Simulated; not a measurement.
# Co4RuDy, a composed functional: a self-consistent calculation at fixed positions

Program: an electronic-structure code (development build), plane waves with its own PAW datasets. The cell is a crystal's, with a point defect. It was generated, and needn't be a real material.

## Input

Lengths are in Å, energies in eV and positions fractional. Keys for the starting density, mixing and convergence are left out.

```yaml
crystal:
  lattice:
    - [5.042772, 0.043741, 0.014346]
    - [-2.483505, 4.263057, 0.049891]
    - [0.011738, 0.053916, 4.216806]
  atoms:
    - { symbol: Co, position: [0.544072, 0.039341, 0.458251] }
    - { symbol: Ru, position: [0.480151, 0.501082, 0.500124] }
    - { symbol: Co, position: [0.995252, 0.442985, 0.527518] }
    - { symbol: Co, position: [0.311451, 0.648448, 0.981612] }
    - { symbol: Co, position: [0.684191, 0.326327, 0.020837] }
    - { symbol: Dy, position: [0.982799, 0.96482, 0.036448] }
kpoints:
  mp_grid: { grid: [4, 4, 4], shift: [0.5, 0.5, 0.5] }
magnetization:
  spin_polarized: false
scf:
  occupations: { method: fermi_dirac, width: 0.0296 }
  lower_state_search: "off"
hamiltonian:
  pseudopotentials: { kind: paw }
  xc: { exchange: pbe, correlation: pbe }
basis:
  ecutwfc: 420
```

## Result

- Free energy: -36983.3793 eV per cell, -6163.8966 eV per atom (its zero depends on the PAW datasets)
- Energy extrapolated to zero smearing: -36983.3133 eV per cell
- Valence electrons: 104
- k-points at the start of the run: 32
- Spin: not polarised

Electrons near each atom are the smooth valence density's integral over a sphere (radii in Å: Co 1.39, Ru 1.40, Dy 1.40). The spheres may overlap, only waves up to 11 Å⁻¹ are summed, and the values aren't ionic charges.

| Atom | Electrons |
|---|---|
| Co 1 | 16.98 |
| Ru 2 | 15.24 |
| Co 3 | 16.97 |
| Co 4 | 16.73 |
| Co 5 | 16.82 |
| Dy 6 | 17.94 |

Long-wave Fourier components of the smooth valence density, as its integral over the cell times exp(-iG·r), in electrons:

| h k l | d, Å | Re | Im |
|---|---|---|---|
| 1 0 0 | 4.379 | -7.58 | 4.43 |
| 1 -1 0 | 4.313 | -17.3 | 6.10 |
| 0 1 0 | 4.283 | -12.0 | -6.37 |
| 0 0 1 | 4.216 | 3.32 | -4.99 |
| 1 0 1 | 3.064 | 15.7 | 1.27 |
| 0 1 1 | 3.044 | 6.31 | 0.83 |
| 1 -1 -1 | 3.028 | 15.8 | -4.72 |
| 1 0 -1 | 3.010 | 7.37 | -3.89 |
| 1 -1 1 | 3.002 | 8.79 | -7.42 |
| 0 1 -1 | 2.966 | 10.1 | 17.0 |
| 2 -1 0 | 2.521 | 25.3 | -3.35 |
| 1 1 0 | 2.503 | 20.1 | 7.96 |
| 1 -2 0 | 2.466 | 22.3 | -17.4 |
| 2 0 0 | 2.189 | 20.4 | -1.50 |

This state isn't known to be the ground state.
